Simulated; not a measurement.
# YbPt3, a composed functional: a self-consistent calculation at fixed positions

Program: an electronic-structure code (development build), plane waves with its own PAW datasets. The cell matches entry 1522642 of the Crystallography Open Database, at 0.998 times its volume per atom.

## Input

Lengths are in Å, energies in eV and positions fractional. Keys for the starting density, mixing and convergence are left out.

```yaml
crystal:
  lattice:
    - [4.078012, 0.0, 0.0]
    - [0.0, 4.078012, 0.0]
    - [0.0, 0.0, 4.078012]
  atoms:
    - { symbol: Yb, position: [0.0, 0.0, 0.0], spin: 1.0 }
    - { symbol: Pt, position: [0.0, 0.5, 0.5], spin: 0.0 }
    - { symbol: Pt, position: [0.5, 0.0, 0.5], spin: 0.0 }
    - { symbol: Pt, position: [0.5, 0.5, 0.0], spin: 0.0 }
kpoints:
  mp_grid: { grid: [5, 5, 5], shift: [0, 0, 0] }
magnetization:
  spin_polarized: true
scf:
  occupations: { method: fermi_dirac }
hamiltonian:
  pseudopotentials: { kind: paw }
  xc:
    exchange: pbe
    correlation: pbe
    exx: { coeff: 0.195, omega: 0.102 }
basis:
  ecutwfc: 420
```

## Result

- Free energy: -51371.7298 eV per cell, -12842.9325 eV per atom (its zero depends on the PAW datasets)
- Energy extrapolated to zero smearing: -51371.7099 eV per cell
- Valence electrons: 78
- k-points at the start of the run: 10
- Spin: collinear
- Total spin moment of the cell: about 1.0 μB

Electrons near each atom are the smooth valence density's integral over a sphere (radii in Å: Yb 1.40, Pt 1.40). The spheres may overlap, only waves up to 11 Å⁻¹ are summed, and the values aren't ionic charges. The spin moments are the program's own, from other spheres that don't overlap.

| Atom | Electrons | Spin moment, μB |
|---|---|---|
| Yb 1 | 22.11 | 0.98 |
| Pt 2 | 17.05 | 0.01 |
| Pt 3 | 17.05 | 0.01 |
| Pt 4 | 17.05 | 0.01 |

Long-wave Fourier components of the smooth valence density, as its integral over the cell times exp(-iG·r), in electrons:

| h k l | d, Å | Re | Im |
|---|---|---|---|
| 0 0 1 | 4.078 | 5.38 | 0.00 |
| 0 1 0 | 4.078 | 5.38 | 0.00 |
| 1 0 0 | 4.078 | 5.38 | 0.00 |
| 0 1 1 | 2.884 | 5.37 | 0.00 |
| 0 1 -1 | 2.884 | 5.37 | 0.00 |
| 1 0 1 | 2.884 | 5.37 | 0.00 |
| 1 0 -1 | 2.884 | 5.37 | 0.00 |
| 1 1 0 | 2.884 | 5.37 | 0.00 |
| 1 -1 0 | 2.884 | 5.37 | 0.00 |
| 1 1 1 | 2.354 | 38.3 | 0.00 |
| 1 1 -1 | 2.354 | 38.3 | 0.00 |
| 1 -1 1 | 2.354 | 38.3 | 0.00 |
| 1 -1 -1 | 2.354 | 38.3 | 0.00 |
| 0 0 2 | 2.039 | 31.7 | 0.00 |

This state isn't known to be the ground state.
